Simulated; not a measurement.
# Au8K3, PBE with spin-orbit coupling: a self-consistent calculation at fixed positions

Program: an electronic-structure code (development build), plane waves with its own PAW datasets. The cell is a crystal's, with a point defect. It was generated, and needn't be a real material.

## Input

Lengths are in Å, energies in eV and positions fractional. Keys for the starting density, mixing and convergence are left out.

```yaml
crystal:
  lattice:
    - [2.84786, 4.915193, 0.002642]
    - [-2.827784, 4.903602, -0.008445]
    - [0.019305, -0.005834, 9.910534]
  atoms:
    - { symbol: Au, position: [0.230369, 0.151688, 0.247165] }
    - { symbol: Au, position: [0.87649, 0.346, 0.784527] }
    - { symbol: Au, position: [0.697714, 0.098134, 0.250399] }
    - { symbol: Au, position: [0.865997, 0.754413, 0.72272] }
    - { symbol: Au, position: [0.19326, 0.701486, 0.235461] }
    - { symbol: Au, position: [0.384553, 0.817288, 0.800845] }
    - { symbol: Au, position: [0.937414, 0.061925, 0.992847] }
    - { symbol: Au, position: [0.018168, 0.942231, 0.45186] }
    - { symbol: K, position: [0.698044, 0.635149, 0.44983] }
    - { symbol: K, position: [0.333024, 0.319307, 0.580396] }
    - { symbol: K, position: [0.659648, 0.662482, 0.032272] }
kpoints:
  mp_grid: { grid: [4, 4, 2], shift: [0.5, 0.5, 0.5] }
magnetization:
  noncollinear: true
  spin_orbit: true
scf:
  occupations: { method: fermi_dirac }
hamiltonian:
  pseudopotentials: { kind: paw_fr }
  xc: pbe
basis:
  ecutwfc: 420
```

## Result

- Free energy: -110106.4622 eV per cell, -10009.6784 eV per atom (its zero depends on the PAW datasets)
- Energy extrapolated to zero smearing: -110106.4093 eV per cell
- Valence electrons: 179
- k-points at the start of the run: 16
- Spin: spinor wavefunctions, with every site's spin moment under 0.01 μB

Electrons near each atom are the smooth valence density's integral over a sphere (radii in Å: Au 1.40, K 1.40). The spheres may overlap, only waves up to 11 Å⁻¹ are summed, and the values aren't ionic charges.

| Atom | Electrons |
|---|---|
| Au 1 | 17.85 |
| Au 2 | 18.04 |
| Au 3 | 17.98 |
| Au 4 | 17.94 |
| Au 5 | 17.94 |
| Au 6 | 17.80 |
| Au 7 | 17.81 |
| Au 8 | 17.97 |
| K 9 | 7.90 |
| K 10 | 7.89 |
| K 11 | 7.99 |

Long-wave Fourier components of the smooth valence density, as its integral over the cell times exp(-iG·r), in electrons:

| h k l | d, Å | Re | Im |
|---|---|---|---|
| 0 0 1 | 9.911 | 2.20 | -6.31 |
| 0 0 2 | 4.955 | -44.4 | 13.2 |
| 1 0 0 | 4.923 | 33.0 | 7.48 |
| 1 1 0 | 4.909 | 21.6 | -8.19 |
| 0 1 0 | 4.905 | 33.2 | 14.6 |
| 1 0 1 | 4.413 | -23.0 | 10.9 |
| 1 0 -1 | 4.404 | 20.0 | 4.06 |
| 0 1 -1 | 4.403 | 18.4 | 16.7 |
| 1 1 -1 | 4.401 | -17.5 | -4.53 |
| 1 1 1 | 4.397 | 36.3 | -30.2 |
| 0 1 1 | 4.389 | -11.7 | -26.0 |
| 1 0 2 | 3.497 | 3.32 | 17.3 |
| 0 1 -2 | 3.493 | 6.28 | -11.7 |
| 1 1 -2 | 3.490 | -3.08 | -17.3 |

This state isn't known to be the ground state.
